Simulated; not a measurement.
# RhPtO2, PBE: a self-consistent calculation at fixed positions

Program: an electronic-structure code (development build), plane waves with its own PAW datasets. The cell is a known structure type with other elements put in, then strained and with its atoms displaced. It was generated, and needn't be a real material.

## Input

Lengths are in Å, energies in eV and positions fractional. Keys for the starting density, mixing and convergence are left out.

```yaml
crystal:
  lattice:
    - [3.161996, -0.055271, 0.027469]
    - [-1.628864, 2.816741, 0.082463]
    - [0.083022, -1.652715, 5.60012]
  atoms:
    - { symbol: Rh, position: [0.53625, 0.970629, 0.496097] }
    - { symbol: Pt, position: [0.03121, 0.044721, 0.998247] }
    - { symbol: O, position: [0.095377, 0.213736, 0.307008] }
    - { symbol: O, position: [0.915068, 0.780014, 0.642344] }
kpoints:
  mp_grid: { grid: [7, 7, 3], shift: [0.5, 0.0, 0.5] }
magnetization:
  spin_polarized: false
scf:
  occupations: { method: fermi_dirac }
  lower_state_search: "off"
hamiltonian:
  pseudopotentials: { kind: paw }
  xc: pbe
basis:
  ecutwfc: 420
```

## Result

- Free energy: -20056.3705 eV per cell, -5014.0926 eV per atom (its zero depends on the PAW datasets)
- Energy extrapolated to zero smearing: -20056.3426 eV per cell
- Valence electrons: 47
- k-points at the start of the run: 74
- Spin: not polarised

Electrons near each atom are the smooth valence density's integral over a sphere (radii in Å: Rh 1.40, Pt 1.40, O 0.95). The spheres may overlap, only waves up to 11 Å⁻¹ are summed, and the values aren't ionic charges.

| Atom | Electrons |
|---|---|
| Rh 1 | 16.73 |
| Pt 2 | 17.37 |
| O 3 | 5.88 |
| O 4 | 5.77 |

Long-wave Fourier components of the smooth valence density, as its integral over the cell times exp(-iG·r), in electrons:

| h k l | d, Å | Re | Im |
|---|---|---|---|
| 0 0 1 | 5.653 | -4.55 | -1.03 |
| 0 0 2 | 2.826 | 16.3 | -0.60 |
| 1 -1 0 | 2.762 | 6.51 | 4.52 |
| 0 1 -1 | 2.715 | 5.71 | -5.19 |
| 0 1 0 | 2.701 | 20.5 | -0.87 |
| 1 0 0 | 2.695 | 6.81 | 0.10 |
| 1 -1 1 | 2.637 | 20.3 | -2.45 |
| 1 0 -1 | 2.541 | 18.0 | -4.19 |
| 1 -1 -1 | 2.351 | 8.93 | -1.47 |
| 1 0 1 | 2.337 | 9.83 | -3.99 |
| 0 1 -2 | 2.254 | 8.98 | 0.71 |
| 0 1 1 | 2.231 | -6.65 | -4.84 |
| 1 -1 2 | 2.136 | -5.88 | 1.71 |
| 1 0 -2 | 2.065 | -5.33 | 2.37 |

This state isn't known to be the ground state.
